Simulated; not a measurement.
# La4O12Mn4, r2SCAN: a self-consistent calculation at fixed positions

Program: an electronic-structure code (development build), plane waves with its own PAW datasets. The cell is disordered. It was generated, and needn't be a real material.

## Input

Lengths are in Å, energies in eV and positions fractional. Keys for the starting density, mixing and convergence are left out.

```yaml
crystal:
  lattice:
    - [6.227643, 0.738128, 0.375926]
    - [-2.517546, 6.502067, 0.360958]
    - [-0.734686, 1.233826, 6.156578]
  atoms:
    - { symbol: La, position: [0.388365, 0.958722, 0.778801] }
    - { symbol: La, position: [0.873095, 0.907593, 0.735973] }
    - { symbol: La, position: [0.52123, 0.45872, 0.750628] }
    - { symbol: La, position: [0.038641, 0.532097, 0.607403] }
    - { symbol: O, position: [0.648731, 0.660832, 0.362665] }
    - { symbol: O, position: [0.731391, 0.224962, 0.646204] }
    - { symbol: O, position: [0.978183, 0.617489, 0.017939] }
    - { symbol: O, position: [0.584996, 0.828807, 0.46977] }
    - { symbol: O, position: [0.914934, 0.387752, 0.281292] }
    - { symbol: O, position: [0.839626, 0.60314, 0.240444] }
    - { symbol: O, position: [0.279144, 0.020978, 0.379975] }
    - { symbol: O, position: [0.366651, 0.193772, 0.115385] }
    - { symbol: O, position: [0.338605, 0.52287, 0.3172] }
    - { symbol: O, position: [0.02967, 0.093226, 0.185305] }
    - { symbol: O, position: [0.276733, 0.293109, 0.491603] }
    - { symbol: O, position: [0.722503, 0.446805, 0.097435] }
    - { symbol: Mn, position: [0.609648, 0.178735, 0.348347] }
    - { symbol: Mn, position: [0.776282, 0.174234, 0.991369] }
    - { symbol: Mn, position: [0.171117, 0.405999, 0.071594] }
    - { symbol: Mn, position: [0.128712, 0.833429, 0.183649] }
kpoints:
  mp_grid: { grid: [3, 3, 3], shift: [0.5, 0.5, 0.0] }
magnetization:
  spin_polarized: false
scf:
  occupations: { method: cold, width: 0.0757 }
  lower_state_search: "off"
hamiltonian:
  pseudopotentials: { kind: paw }
  xc: r2scan
basis:
  ecutwfc: 500
```

## Result

- Free energy: -47465.6776 eV per cell, -2373.2839 eV per atom (its zero depends on the PAW datasets)
- Energy extrapolated to zero smearing: -47465.6781 eV per cell
- Valence electrons: 176
- k-points at the start of the run: 14
- Spin: not polarised

Electrons near each atom are the smooth valence density's integral over a sphere (radii in Å: La 1.40, O 0.95, Mn 1.40). The spheres may overlap, only waves up to 11 Å⁻¹ are summed, and the values aren't ionic charges.

| Atom | Electrons |
|---|---|
| La 1 | 8.40 |
| La 2 | 8.37 |
| La 3 | 8.40 |
| La 4 | 8.35 |
| O 5 | 5.53 |
| O 6 | 5.73 |
| O 7 | 5.73 |
| O 8 | 5.57 |
| O 9 | 5.68 |
| O 10 | 5.71 |
| O 11 | 5.58 |
| O 12 | 5.58 |
| O 13 | 5.50 |
| O 14 | 5.55 |
| O 15 | 5.54 |
| O 16 | 5.68 |
| Mn 17 | 14.67 |
| Mn 18 | 14.55 |
| Mn 19 | 14.71 |
| Mn 20 | 14.60 |

Long-wave Fourier components of the smooth valence density, as the integral over the cell of the density times exp(-iG·r), in electrons:

| h k l | d, Å | Re | Im |
|---|---|---|---|
| 0 1 0 | 6.510 | -5.91 | -21.9 |
| 1 0 0 | 6.087 | 7.21 | 5.57 |
| 0 0 1 | 6.076 | 9.00 | -32.4 |
| 0 1 1 | 5.211 | -8.90 | -3.12 |
| 1 -1 0 | 5.116 | -18.9 | -11.5 |
| 1 0 1 | 4.379 | 13.3 | -11.2 |
| 1 -1 -1 | 4.329 | 7.57 | -2.36 |
| 1 0 -1 | 4.226 | 31.8 | 6.61 |
| 1 1 0 | 3.985 | 0.55 | 13.6 |
| 0 1 -1 | 3.936 | -0.64 | -13.0 |
| 1 1 1 | 3.670 | 6.49 | 6.62 |
| 1 -1 1 | 3.598 | -18.4 | 2.67 |
| 0 2 1 | 3.266 | -5.66 | 11.0 |
| 0 2 0 | 3.255 | -0.13 | -1.31 |

This state isn't known to be the ground state. Spin polarisation was switched off, and a magnetic state may lie much lower.
